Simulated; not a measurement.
# V2H4, ωPBEh: a self-consistent calculation at fixed positions

Program: an electronic-structure code (development build), plane waves with its own PAW datasets. The cell is strained, with displaced atoms. It was generated, and needn't be a real material.

## Input

Lengths are in Å, energies in eV and positions fractional. Keys for the starting density, mixing and convergence are left out.

```yaml
crystal:
  lattice:
    - [-2.127484, 0.004892, 2.132018]
    - [2.136373, -0.01678, 2.140907]
    - [-0.021672, 4.287304, -0.011889]
  atoms:
    - { symbol: V, position: [0.987083, 0.015754, 0.938542] }
    - { symbol: V, position: [0.406742, 0.561401, 0.507087] }
    - { symbol: H, position: [0.965289, 0.517548, 0.240937] }
    - { symbol: H, position: [0.507082, 0.054546, 0.747212] }
    - { symbol: H, position: [0.955012, 0.487402, 0.739903] }
    - { symbol: H, position: [0.485948, 0.001339, 0.305495] }
kpoints:
  mp_grid: { grid: [4, 4, 3], shift: [0, 0, 0] }
magnetization:
  spin_polarized: false
scf:
  occupations: { method: fermi_dirac }
hamiltonian:
  pseudopotentials: { kind: paw }
  xc: wpbeh
basis:
  ecutwfc: 420
```

## Result

The hybrid ran on the mesh above. Its free energy and density were then corrected to a 6×6×4 mesh, by adding the change that a PBE run showed between the two meshes.

- Free energy: -5887.4056 eV per cell, -981.2343 eV per atom (its zero depends on the PAW datasets)
- Valence electrons: 30
- k-points at the start of the run: 26
- Spin: not polarised

Electrons near each atom are the smooth valence density's integral over a sphere (radii in Å: V 1.40, H 0.66). The spheres may overlap, only waves up to 11 Å⁻¹ are summed, and the values aren't ionic charges.

| Atom | Electrons |
|---|---|
| V 1 | 12.55 |
| V 2 | 12.69 |
| H 3 | 0.72 |
| H 4 | 0.81 |
| H 5 | 0.82 |
| H 6 | 0.74 |

Long-wave Fourier components of the smooth valence density, as its integral over the cell times exp(-iG·r), in electrons:

| h k l | d, Å | Re | Im |
|---|---|---|---|
| 0 0 1 | 4.287 | -1.07 | 4.43 |
| 0 1 0 | 3.024 | 0.55 | 2.16 |
| 1 0 0 | 3.012 | 1.34 | -3.71 |
| 0 1 -1 | 2.484 | 12.4 | -5.70 |
| 1 0 1 | 2.468 | 12.4 | 6.83 |
| 1 0 -1 | 2.461 | 12.6 | 2.06 |
| 0 1 1 | 2.458 | 13.1 | -0.93 |
| 0 0 2 | 2.143 | 8.64 | 3.98 |
| 1 1 0 | 2.136 | 10.2 | 1.02 |
| 1 -1 0 | 2.132 | 7.51 | 5.71 |
| 1 -1 1 | 1.917 | 1.51 | -1.45 |
| 1 1 -1 | 1.916 | 0.02 | -3.41 |
| 1 1 1 | 1.908 | -0.22 | 1.14 |
| 1 -1 -1 | 1.901 | 2.54 | -5.56 |

This state isn't known to be the ground state.
